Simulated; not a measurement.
# La6Sb2O6, PBE: a self-consistent calculation at fixed positions

Program: an electronic-structure code (development build), plane waves with its own PAW datasets. The cell matches entry 4102587 of the Crystallography Open Database, at 1.030 times its volume per atom.

## Input

Lengths are in Å, energies in eV and positions fractional. Keys for the starting density, mixing and convergence are left out.

```yaml
crystal:
  lattice:
    - [0.0, 4.145126, 0.0]
    - [6.99572, -2.072563, 0.0]
    - [-1.039028, 2.072563, -10.94808]
  atoms:
    - { symbol: La, position: [0.61891, 0.79292, 0.5551] }
    - { symbol: La, position: [0.38109, 0.20708, 0.4449] }
    - { symbol: La, position: [0.62741, 0.35633, 0.10151] }
    - { symbol: La, position: [0.37259, 0.64367, 0.89849] }
    - { symbol: La, position: [0.15413, 0.10214, 0.79388] }
    - { symbol: La, position: [0.84587, 0.89786, 0.20612] }
    - { symbol: Sb, position: [0.12196, 0.56169, 0.31777] }
    - { symbol: Sb, position: [0.87804, 0.43831, 0.68223] }
    - { symbol: O, position: [0.1891, 0.9672, 0.589] }
    - { symbol: O, position: [0.8109, 0.0328, 0.411] }
    - { symbol: O, position: [0.4367, 0.0751, 0.2017] }
    - { symbol: O, position: [0.5633, 0.9249, 0.7983] }
    - { symbol: O, position: [0.1614, 0.3105, 0.9877] }
    - { symbol: O, position: [0.8386, 0.6895, 0.0123] }
kpoints:
  mp_grid: { grid: [5, 3, 2], shift: [0.0, 0.5, 0.5] }
magnetization:
  spin_polarized: false
scf:
  occupations: { method: methfessel_paxton, width: 0.0177 }
  lower_state_search: "off"
hamiltonian:
  pseudopotentials: { kind: paw }
  xc: pbe
total_charge: 2
basis:
  ecutwfc: 420
```

## Result

- Free energy: -53918.7520 eV per cell, -3851.3394 eV per atom (its zero depends on the PAW datasets)
- Energy extrapolated to zero smearing: -53918.7519 eV per cell
- Valence electrons: 130
- k-points at the start of the run: 15
- Spin: not polarised

Electrons near each atom are the smooth valence density's integral over a sphere (radii in Å: La 1.40, Sb 1.40, O 0.95). The spheres may overlap, only waves up to 11 Å⁻¹ are summed, and the values aren't ionic charges.

| Atom | Electrons |
|---|---|
| La 1 | 8.12 |
| La 2 | 8.12 |
| La 3 | 8.18 |
| La 4 | 8.18 |
| La 5 | 8.18 |
| La 6 | 8.18 |
| Sb 7 | 13.06 |
| Sb 8 | 13.06 |
| O 9 | 5.66 |
| O 10 | 5.66 |
| O 11 | 5.62 |
| O 12 | 5.62 |
| O 13 | 5.61 |
| O 14 | 5.61 |

Long-wave Fourier components of the smooth valence density, as its integral over the cell times exp(-iG·r), in electrons:

| h k l | d, Å | Re | Im |
|---|---|---|---|
| 0 0 1 | 10.948 | -3.88 | 0.00 |
| 0 1 0 | 6.964 | 0.39 | 0.00 |
| 0 1 -1 | 6.145 | -9.53 | 0.00 |
| 0 1 1 | 5.640 | -9.38 | 0.00 |
| 0 0 2 | 5.474 | -6.69 | 0.00 |
| 0 1 -2 | 4.516 | 1.70 | 0.00 |
| 0 1 2 | 4.119 | -5.15 | 0.00 |
| 1 0 0 | 3.928 | 5.40 | 0.00 |
| 1 -1 1 | 3.928 | 5.40 | 0.00 |
| 1 0 1 | 3.891 | -4.04 | 0.00 |
| 1 -1 0 | 3.891 | -4.04 | 0.00 |
| 0 0 3 | 3.649 | 5.91 | 0.00 |
| 1 0 -1 | 3.530 | -3.10 | 0.00 |
| 1 -1 2 | 3.530 | -3.10 | 0.00 |

This state isn't known to be the ground state.
